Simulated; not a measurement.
# Ho2Au4, PBE +U: a self-consistent calculation at fixed positions

Program: an electronic-structure code (development build), plane waves with its own PAW datasets. The cell matches entry 1510420 of the Crystallography Open Database, at 1.038 times its volume per atom.

## Input

Lengths are in Å, energies in eV and positions fractional. Keys for the starting density, mixing and convergence are left out.

```yaml
crystal:
  lattice:
    - [-1.86174264, 1.86174264, 4.52719753]
    - [1.86174264, -1.86174264, 4.52719753]
    - [3.72348529, 3.72348529, -9.05439505]
  atoms:
    - { symbol: Ho, position: [0.0, 0.0, 0.0], spin: 4.0 }
    - { symbol: Ho, position: [0.0, 0.0, 0.5], spin: -4.0 }
    - { symbol: Au, position: [0.342, 0.342, 0.0], spin: 0.0 }
    - { symbol: Au, position: [0.342, 0.342, 0.5], spin: 0.0 }
    - { symbol: Au, position: [0.658, 0.658, 0.0], spin: 0.0 }
    - { symbol: Au, position: [0.658, 0.658, 0.5], spin: 0.0 }
kpoints:
  mp_grid: { grid: [5, 5, 4], shift: [0.5, 0.5, 0.5] }
magnetization:
  spin_polarized: true
scf:
  occupations: { method: gaussian, width: 0.0204 }
hamiltonian:
  pseudopotentials: { kind: paw }
  xc: pbe
  hubbard:
    projectors: all-electron-ortho-atomic
    sites: [{ species: Ho, l: f, u_eff: 4.33 }]
basis:
  ecutwfc: 420
```

## Result

- Free energy: -75239.6871 eV per cell, -12539.9479 eV per atom (its zero depends on the PAW datasets)
- Energy extrapolated to zero smearing: -75239.6868 eV per cell
- Valence electrons: 118
- k-points at the start of the run: 50 (the crystal's symmetry wasn't imposed)
- Spin: collinear
- Total spin moment of the cell: about 0.0 μB

Electrons near each atom are the smooth valence density's integral over a sphere (radii in Å: Ho 1.40, Au 1.40). The spheres may overlap, only waves up to 11 Å⁻¹ are summed, and the values aren't ionic charges. The spin moments are the program's own, from other spheres that don't overlap.

| Atom | Electrons | Spin moment, μB |
|---|---|---|
| Ho 1 | 18.80 | 4.02 |
| Ho 2 | 18.80 | -4.02 |
| Au 3 | 17.87 | 0.00 |
| Au 4 | 17.87 | 0.00 |
| Au 5 | 17.87 | 0.00 |
| Au 6 | 17.87 | 0.00 |

Long-wave Fourier components of the smooth valence density, as its integral over the cell times exp(-iG·r), in electrons:

| h k l | d, Å | Re | Im |
|---|---|---|---|
| 1 1 -2 | 4.527 | 8.89 | 0.00 |
| 1 0 0 | 3.444 | 0.60 | 0.00 |
| 0 1 0 | 3.444 | 0.60 | 0.00 |
| 0 1 -2 | 3.444 | 0.60 | 0.00 |
| 1 0 -2 | 3.444 | 0.60 | 0.00 |
| 0 0 2 | 2.633 | 65.3 | 0.00 |
| 1 -1 0 | 2.633 | 65.3 | 0.00 |
| 2 1 -2 | 2.345 | 57.0 | 0.00 |
| 1 2 -2 | 2.345 | 57.0 | 0.00 |
| 1 2 -4 | 2.345 | 57.0 | 0.00 |
| 2 1 -4 | 2.345 | 57.0 | 0.00 |
| 1 1 0 | 2.276 | 7.63 | 0.00 |
| 1 1 -4 | 2.276 | 7.63 | 0.00 |
| 2 0 -2 | 2.276 | 7.63 | 0.00 |

This state isn't known to be the ground state. An open f shell has many self-consistent states, and a run often ends in a higher one.
